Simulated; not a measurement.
# SbNaF6, PBE: a self-consistent calculation at fixed positions

Program: an electronic-structure code (development build), plane waves with its own PAW datasets. The cell is strained, with displaced atoms. It was generated, and needn't be a real material.

## Input

Lengths are in Å, energies in eV and positions fractional. Keys for the starting density, mixing and convergence are left out.

```yaml
crystal:
  lattice:
    - [0.073617, 4.257005, 4.252936]
    - [4.285493, 0.036549, 4.290004]
    - [4.264718, 4.273298, 0.057324]
  atoms:
    - { symbol: Sb, position: [0.009301, 0.997912, 0.990974], spin: 0.125 }
    - { symbol: Na, position: [0.507086, 0.497648, 0.498172], spin: 0.125 }
    - { symbol: F, position: [0.803702, 0.213963, 0.219496], spin: 0.125 }
    - { symbol: F, position: [0.219215, 0.787106, 0.233568], spin: 0.125 }
    - { symbol: F, position: [0.215436, 0.783808, 0.773333], spin: 0.125 }
    - { symbol: F, position: [0.768023, 0.216761, 0.797783], spin: 0.125 }
    - { symbol: F, position: [0.20909, 0.230762, 0.791443], spin: 0.125 }
    - { symbol: F, position: [0.753625, 0.784046, 0.240097], spin: 0.125 }
kpoints:
  mp_grid: { grid: [4, 4, 4], shift: [0.0, 0.5, 0.5] }
magnetization:
  spin_polarized: true
scf:
  occupations: { method: fermi_dirac, width: 0.0991 }
hamiltonian:
  pseudopotentials: { kind: paw }
  xc: pbe
basis:
  ecutwfc: 420
total_charge: 1.0
```

## Result

- Free energy: -12821.6524 eV per cell, -1602.7065 eV per atom (its zero depends on the PAW datasets)
- Energy extrapolated to zero smearing: -12821.5504 eV per cell
- Valence electrons: 65
- k-points at the start of the run: 32
- Spin: collinear
- Total spin moment of the cell: about 0.9 μB

Electrons near each atom are the smooth valence density's integral over a sphere (radii in Å: Sb 1.40, Na 1.40, F 0.96). The spheres may overlap, only waves up to 11 Å⁻¹ are summed, and the values aren't ionic charges. The spin moments are the program's own, from other spheres that don't overlap.

| Atom | Electrons | Spin moment, μB |
|---|---|---|
| Sb 1 | 14.39 | 0.00 |
| Na 2 | 8.23 | 0.00 |
| F 3 | 6.64 | 0.20 |
| F 4 | 6.63 | 0.17 |
| F 5 | 6.72 | 0.06 |
| F 6 | 6.69 | 0.11 |
| F 7 | 6.70 | 0.11 |
| F 8 | 6.59 | 0.22 |

Long-wave Fourier components of the smooth valence density, as its integral over the cell times exp(-iG·r), in electrons:

| h k l | d, Å | Re | Im |
|---|---|---|---|
| 1 1 1 | 4.963 | 8.73 | 0.07 |
| 0 1 0 | 4.907 | 11.4 | -0.09 |
| 0 0 1 | 4.875 | 10.4 | 0.20 |
| 1 0 0 | 4.850 | 10.9 | -0.26 |
| 1 0 1 | 4.247 | 31.1 | 0.19 |
| 1 1 0 | 4.242 | 30.9 | -1.86 |
| 0 1 1 | 4.237 | 31.0 | -2.58 |
| 1 2 1 | 3.032 | 5.57 | 0.31 |
| 1 1 2 | 3.018 | 5.54 | 1.00 |
| 2 1 1 | 3.008 | 5.20 | -2.41 |
| 0 1 -1 | 2.994 | 6.06 | -1.95 |
| 1 -1 0 | 2.981 | 6.37 | 0.85 |
| 1 0 -1 | 2.965 | 6.10 | -1.32 |
| 1 2 2 | 2.582 | -0.73 | 0.04 |

This state isn't known to be the ground state.
